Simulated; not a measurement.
# SrSbZr2F11, a composed functional: a self-consistent calculation at fixed positions

Program: an electronic-structure code (development build), plane waves with its own PAW datasets. The cell is a known structure type with other elements put in, at an estimated volume, with no exact symmetry. It was generated, and needn't be a real material.

## Input

Lengths are in Å, energies in eV and positions fractional. Keys for the starting density, mixing and convergence are left out.

```yaml
crystal:
  lattice:
    - [4.62256819, 3.52269768, -0.01201935]
    - [4.65368454, -3.564635, -0.04400806]
    - [3.52985831, -0.04867116, -7.05172809]
  atoms:
    - { symbol: Sr, position: [0.994879, 0.004396, 0.988854] }
    - { symbol: Sb, position: [0.001291, 0.998019, 0.507464] }
    - { symbol: Zr, position: [0.494981, 0.495816, 0.764065] }
    - { symbol: Zr, position: [0.498849, 0.49632, 0.238868] }
    - { symbol: F, position: [0.506588, 0.485833, 0.499225] }
    - { symbol: F, position: [0.321669, 0.68419, 0.003312] }
    - { symbol: F, position: [0.661947, 0.341786, 0.993258] }
    - { symbol: F, position: [0.267817, 0.254863, 0.355602] }
    - { symbol: F, position: [0.756453, 0.739085, 0.64717] }
    - { symbol: F, position: [0.254642, 0.258091, 0.893865] }
    - { symbol: F, position: [0.735962, 0.735624, 0.11193] }
    - { symbol: F, position: [0.226324, 0.816125, 0.696707] }
    - { symbol: F, position: [0.206781, 0.768849, 0.291037] }
    - { symbol: F, position: [0.76959, 0.186584, 0.31035] }
    - { symbol: F, position: [0.80501, 0.20835, 0.69459] }
kpoints:
  mp_grid: { grid: [4, 4, 3], shift: [0.5, 0.0, 0.5] }
magnetization:
  spin_polarized: false
scf:
  occupations: { method: fermi_dirac, width: 0.0315 }
  lower_state_search: "off"
hamiltonian:
  pseudopotentials: { kind: paw }
  xc: { exchange: { pbe: 0.47, slater: 0.53 }, correlation: pbesol }
basis:
  ecutwfc: 420
```

## Result

- Free energy: -26867.2153 eV per cell, -1791.1477 eV per atom (its zero depends on the PAW datasets)
- Energy extrapolated to zero smearing: -26867.1906 eV per cell
- Valence electrons: 126
- k-points at the start of the run: 24
- Spin: not polarised

Electrons near each atom are the smooth valence density's integral over a sphere (radii in Å: Sr 1.40, Sb 1.40, Zr 1.40, F 0.96). The spheres may overlap, only waves up to 11 Å⁻¹ are summed, and the values aren't ionic charges.

| Atom | Electrons |
|---|---|
| Sr 1 | 8.24 |
| Sb 2 | 13.14 |
| Zr 3 | 10.35 |
| Zr 4 | 10.56 |
| F 5 | 6.75 |
| F 6 | 6.73 |
| F 7 | 6.74 |
| F 8 | 6.76 |
| F 9 | 6.73 |
| F 10 | 6.77 |
| F 11 | 6.77 |
| F 12 | 6.73 |
| F 13 | 6.72 |
| F 14 | 6.72 |
| F 15 | 6.73 |

Long-wave Fourier components of the smooth valence density, as its integral over the cell times exp(-iG·r), in electrons:

| h k l | d, Å | Re | Im |
|---|---|---|---|
| 0 0 1 | 7.030 | -3.01 | 1.07 |
| 0 1 0 | 5.391 | -5.24 | -0.42 |
| 1 0 0 | 5.371 | -6.91 | -0.42 |
| 0 1 1 | 5.084 | -9.33 | 3.31 |
| 1 0 1 | 5.020 | -9.89 | 1.37 |
| 1 1 1 | 4.586 | -2.86 | -0.65 |
| 1 1 0 | 4.135 | 50.7 | 1.24 |
| 1 0 -1 | 3.777 | -5.43 | -3.39 |
| 0 1 -1 | 3.764 | -7.26 | -0.33 |
| 1 1 2 | 3.602 | -3.42 | -1.21 |
| 1 -1 0 | 3.543 | 31.8 | -1.67 |
| 0 0 2 | 3.515 | 0.21 | -0.01 |
| 0 1 2 | 3.462 | 35.8 | -2.03 |
| 1 0 2 | 3.427 | 33.5 | -0.99 |

This state isn't known to be the ground state.
